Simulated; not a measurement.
# Ge2Os2Gd, PBE +U: a self-consistent calculation at fixed positions

Program: an electronic-structure code (development build), plane waves with its own PAW datasets. The cell is a known structure type with other elements put in, at an estimated volume. It was generated, and needn't be a real material.

## Input

Lengths are in Å, energies in eV and positions fractional. Keys for the starting density, mixing and convergence are left out.

```yaml
crystal:
  lattice:
    - [0.0, 4.27301999, 0.0]
    - [4.27301999, 0.0, 0.0]
    - [2.13650999, 2.13650999, -5.02591504]
  atoms:
    - { symbol: Ge, position: [0.378, 0.378, 0.244] }
    - { symbol: Ge, position: [0.622, 0.622, 0.756] }
    - { symbol: Os, position: [0.75, 0.25, 0.5] }
    - { symbol: Os, position: [0.25, 0.75, 0.5] }
    - { symbol: Gd, position: [0.0, 0.0, 0.0] }
kpoints:
  mp_grid: { grid: [5, 5, 4], shift: [0.5, 0.5, 0.5] }
magnetization:
  spin_polarized: true
scf:
  occupations: { method: fermi_dirac }
hamiltonian:
  pseudopotentials: { kind: paw }
  xc: pbe
  hubbard:
    projectors: all-electron-ortho-atomic
    sites: [{ species: Gd, l: f, u_eff: 6.74 }]
basis:
  ecutwfc: 420
```

## Result

- Free energy: -40692.8878 eV per cell, -8138.5776 eV per atom (its zero depends on the PAW datasets)
- Energy extrapolated to zero smearing: -40692.8384 eV per cell
- Valence electrons: 78
- k-points at the start of the run: 30
- Spin: collinear
- Total spin moment of the cell: about 7.2 μB

Electrons near each atom are the smooth valence density's integral over a sphere (radii in Å: Ge 1.40, Os 1.40, Gd 1.40). The spheres may overlap, only waves up to 11 Å⁻¹ are summed, and the values aren't ionic charges. The spin moments are the program's own, from other spheres that don't overlap.

| Atom | Electrons | Spin moment, μB |
|---|---|---|
| Ge 1 | 13.53 | -0.01 |
| Ge 2 | 13.53 | -0.01 |
| Os 3 | 14.97 | -0.03 |
| Os 4 | 14.97 | -0.03 |
| Gd 5 | 15.62 | 7.11 |

Eigenvalues of the Hubbard occupation matrices (spin up; spin down):

- Gd 5 4f: 1.00 1.00 1.00 1.00 1.00 1.00 1.00; 0.00 0.00 0.00 0.00 0.00 0.00 0.00

Long-wave Fourier components of the smooth valence density, as its integral over the cell times exp(-iG·r), in electrons:

| h k l | d, Å | Re | Im |
|---|---|---|---|
| 0 0 1 | 5.026 | -10.8 | 0.00 |
| 0 1 1 | 3.933 | -3.28 | 0.00 |
| 1 0 1 | 3.933 | -3.28 | 0.00 |
| 0 1 0 | 3.933 | -3.28 | 0.00 |
| 1 0 0 | 3.933 | -3.28 | 0.00 |
| 1 1 1 | 3.022 | 11.5 | 0.00 |
| 1 -1 0 | 3.022 | 11.5 | 0.00 |
| 0 1 2 | 2.637 | 21.0 | 0.00 |
| 0 1 -1 | 2.637 | 21.0 | 0.00 |
| 1 0 2 | 2.637 | 21.0 | 0.00 |
| 1 0 -1 | 2.637 | 21.0 | 0.00 |
| 1 1 2 | 2.590 | 24.9 | 0.00 |
| 1 1 0 | 2.590 | 24.9 | 0.00 |
| 1 -1 1 | 2.590 | 24.9 | 0.00 |

This state isn't known to be the ground state.
